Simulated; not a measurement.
# H4S2, a composed functional: a self-consistent calculation at fixed positions

Program: an electronic-structure code (development build), plane waves with its own PAW datasets. The cell is strained, with displaced atoms. It was generated, and needn't be a real material.

## Input

Lengths are in Å, energies in eV and positions fractional. Keys for the starting density, mixing and convergence are left out.

```yaml
crystal:
  lattice:
    - [-2.927828, 6.016878, 3.007599]
    - [2.733763, -0.035493, 2.88452]
    - [2.771675, 2.967065, -0.073405]
  atoms:
    - { symbol: H, position: [0.131847, 0.442779, 0.261903] }
    - { symbol: H, position: [0.643633, 0.895024, 0.276412] }
    - { symbol: H, position: [0.351249, 0.155673, 0.820977] }
    - { symbol: H, position: [0.869815, 0.666109, 0.76703] }
    - { symbol: S, position: [0.964144, 0.993322, 0.031224] }
    - { symbol: S, position: [0.504834, 0.505719, 0.98146] }
kpoints:
  mp_grid: { grid: [3, 5, 5], shift: [0.0, 0.5, 0.0] }
magnetization:
  spin_polarized: false
scf:
  occupations: { method: fermi_dirac, width: 0.014 }
  lower_state_search: "off"
hamiltonian:
  pseudopotentials: { kind: paw }
  xc: { exchange: b88, correlation: pbe }
basis:
  ecutwfc: 420
```

## Result

- Free energy: -1866.0244 eV per cell, -311.0041 eV per atom (its zero depends on the PAW datasets)
- Energy extrapolated to zero smearing: -1866.0244 eV per cell
- Valence electrons: 16
- k-points at the start of the run: 38
- Spin: not polarised

Electrons near each atom are the smooth valence density's integral over a sphere (radii in Å: H 0.66, S 1.32). The spheres may overlap, only waves up to 11 Å⁻¹ are summed, and the values aren't ionic charges.

| Atom | Electrons |
|---|---|
| H 1 | 0.38 |
| H 2 | 0.39 |
| H 3 | 0.39 |
| H 4 | 0.39 |
| S 5 | 4.81 |
| S 6 | 4.80 |

Long-wave Fourier components of the smooth valence density, as the integral over the cell of the density times exp(-iG·r), in electrons:

| h k l | d, Å | Re | Im |
|---|---|---|---|
| 1 0 0 | 6.872 | -0.02 | 1.26 |
| 1 0 1 | 3.584 | -0.04 | -0.37 |
| 0 1 0 | 3.509 | -0.06 | 0.45 |
| 2 0 0 | 3.436 | 5.46 | 1.18 |
| 0 0 1 | 3.398 | 6.12 | -0.28 |
| 0 1 1 | 3.350 | 0.12 | -0.82 |
| 1 -1 0 | 3.336 | 5.97 | 0.56 |
| 1 1 1 | 3.282 | 5.83 | 0.38 |
| 2 0 1 | 2.996 | 2.90 | 1.27 |
| 1 1 0 | 2.950 | 2.81 | 1.08 |
| 1 -1 -1 | 2.799 | 2.53 | -0.33 |
| 1 0 -1 | 2.694 | -0.23 | 0.91 |
| 2 1 1 | 2.683 | -0.09 | 0.56 |
| 2 -1 0 | 2.665 | -0.33 | 0.90 |

This state isn't known to be the ground state.
